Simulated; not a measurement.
# Ag2Se2K2, PBE: a self-consistent calculation at fixed positions

Program: an electronic-structure code (development build), plane waves with its own PAW datasets. The cell matches entry 1509424 of the Crystallography Open Database, at 1.044 times its volume per atom.

## Input

Lengths are in Å, energies in eV and positions fractional. Keys for the starting density, mixing and convergence are left out.

```yaml
crystal:
  lattice:
    - [4.586003, 0.0, 0.0]
    - [0.0, 4.586003, 0.0]
    - [0.0, 0.0, 7.700833]
  atoms:
    - { symbol: Ag, position: [0.0, 0.0, 0.0] }
    - { symbol: Ag, position: [0.5, 0.5, 0.0] }
    - { symbol: Se, position: [0.0, 0.5, 0.2158] }
    - { symbol: Se, position: [0.5, 0.0, 0.7842] }
    - { symbol: K, position: [0.0, 0.5, 0.6579] }
    - { symbol: K, position: [0.5, 0.0, 0.3421] }
kpoints:
  mp_grid: { grid: [4, 4, 3], shift: [0.5, 0.5, 0.5] }
magnetization:
  spin_polarized: false
scf:
  occupations: { method: fermi_dirac }
  lower_state_search: "off"
hamiltonian:
  pseudopotentials: { kind: paw }
  xc: pbe
basis:
  ecutwfc: 420
```

## Result

- Free energy: -29198.8542 eV per cell, -4866.4757 eV per atom (its zero depends on the PAW datasets)
- Energy extrapolated to zero smearing: -29198.8541 eV per cell
- Valence electrons: 88
- k-points at the start of the run: 6
- Spin: not polarised

Electrons near each atom are the smooth valence density's integral over a sphere (radii in Å: Ag 1.40, Se 1.40, K 1.40). The spheres may overlap, only waves up to 11 Å⁻¹ are summed, and the values aren't ionic charges.

| Atom | Electrons |
|---|---|
| Ag 1 | 17.94 |
| Ag 2 | 17.94 |
| Se 3 | 14.96 |
| Se 4 | 14.96 |
| K 5 | 7.83 |
| K 6 | 7.83 |

Long-wave Fourier components of the smooth valence density, as the integral over the cell of the density times exp(-iG·r), in electrons:

| h k l | d, Å | Re | Im |
|---|---|---|---|
| 0 0 1 | 7.701 | 33.2 | 0.00 |
| 0 1 1 | 3.940 | 0.00 | 14.5 |
| 0 1 -1 | 3.940 | 0.00 | -14.5 |
| 1 0 1 | 3.940 | 0.00 | -14.5 |
| 1 0 -1 | 3.940 | 0.00 | 14.5 |
| 0 0 2 | 3.850 | 1.42 | 0.00 |
| 1 1 0 | 3.243 | -7.03 | 0.00 |
| 1 -1 0 | 3.243 | -7.03 | 0.00 |
| 1 1 1 | 2.989 | 26.2 | 0.00 |
| 1 1 -1 | 2.989 | 26.2 | 0.00 |
| 1 -1 1 | 2.989 | 26.2 | 0.00 |
| 1 -1 -1 | 2.989 | 26.2 | 0.00 |
| 0 1 2 | 2.949 | 0.00 | 18.0 |
| 0 1 -2 | 2.949 | 0.00 | -18.0 |

This state isn't known to be the ground state.
